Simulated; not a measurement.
# Ni2Cs2F6, PBE: a self-consistent calculation at fixed positions

Program: an electronic-structure code (development build), plane waves with its own PAW datasets. The cell matches entry 1527099 of the Crystallography Open Database, at 1.049 times its volume per atom.

## Input

Lengths are in Å, energies in eV and positions fractional. Keys for the starting density, mixing and convergence are left out.

```yaml
crystal:
  lattice:
    - [6.33590198, 0.0, 0.0]
    - [-3.16795099, 5.48704759, 0.0]
    - [0.0, 0.0, 5.30870556]
  atoms:
    - { symbol: Ni, position: [0.0, 0.0, 0.0], spin: 2.0 }
    - { symbol: Ni, position: [0.0, 0.0, 0.5], spin: -2.0 }
    - { symbol: Cs, position: [0.3333, 0.6667, 0.75] }
    - { symbol: Cs, position: [0.6666, 0.3333, 0.25] }
    - { symbol: F, position: [0.8569, 0.7138, 0.25] }
    - { symbol: F, position: [0.1431, 0.8569, 0.75] }
    - { symbol: F, position: [0.2862, 0.1431, 0.25] }
    - { symbol: F, position: [0.1431, 0.2862, 0.75] }
    - { symbol: F, position: [0.8569, 0.1431, 0.25] }
    - { symbol: F, position: [0.7138, 0.8569, 0.75] }
kpoints:
  mp_grid: { grid: [4, 4, 4], shift: [0.0, 0.0, 0.5] }
magnetization:
  spin_polarized: true
scf:
  occupations: { method: fermi_dirac }
hamiltonian:
  pseudopotentials: { kind: paw }
  xc: pbe
basis:
  ecutwfc: 420
```

## Result

- Free energy: -27866.0212 eV per cell, -2786.6021 eV per atom (its zero depends on the PAW datasets)
- Energy extrapolated to zero smearing: -27866.0206 eV per cell
- Valence electrons: 96
- k-points at the start of the run: 20
- Spin: collinear
- Total spin moment of the cell: about 0.0 μB

Electrons near each atom are the smooth valence density's integral over a sphere (radii in Å: Ni 1.38, Cs 1.40, F 0.96). The spheres may overlap, only waves up to 11 Å⁻¹ are summed, and the values aren't ionic charges. The spin moments are the program's own, from other spheres that don't overlap.

| Atom | Electrons | Spin moment, μB |
|---|---|---|
| Ni 1 | 17.53 | 1.57 |
| Ni 2 | 17.53 | -1.57 |
| Cs 3 | 7.18 | 0.00 |
| Cs 4 | 7.18 | 0.00 |
| F 5 | 6.78 | 0.00 |
| F 6 | 6.78 | 0.00 |
| F 7 | 6.78 | 0.00 |
| F 8 | 6.78 | 0.00 |
| F 9 | 6.78 | 0.00 |
| F 10 | 6.78 | 0.00 |

Long-wave Fourier components of the smooth valence density, as its integral over the cell times exp(-iG·r), in electrons:

| h k l | d, Å | Re | Im |
|---|---|---|---|
| 1 0 0 | 5.487 | 39.4 | 0.00 |
| 1 -1 0 | 5.487 | 39.4 | 0.00 |
| 0 1 0 | 5.487 | 39.4 | 0.00 |
| 1 0 1 | 3.815 | 15.0 | 0.00 |
| 1 0 -1 | 3.815 | -15.0 | 0.00 |
| 1 -1 1 | 3.815 | -15.0 | 0.00 |
| 1 -1 -1 | 3.815 | 15.0 | 0.00 |
| 0 1 1 | 3.815 | -15.0 | 0.00 |
| 0 1 -1 | 3.815 | 15.0 | 0.00 |
| 2 -1 0 | 3.168 | 25.2 | 0.00 |
| 1 1 0 | 3.168 | 25.2 | 0.00 |
| 1 -2 0 | 3.168 | 25.2 | 0.00 |
| 2 0 0 | 2.744 | 9.35 | 0.00 |
| 2 -2 0 | 2.744 | 9.35 | 0.00 |

This state isn't known to be the ground state.
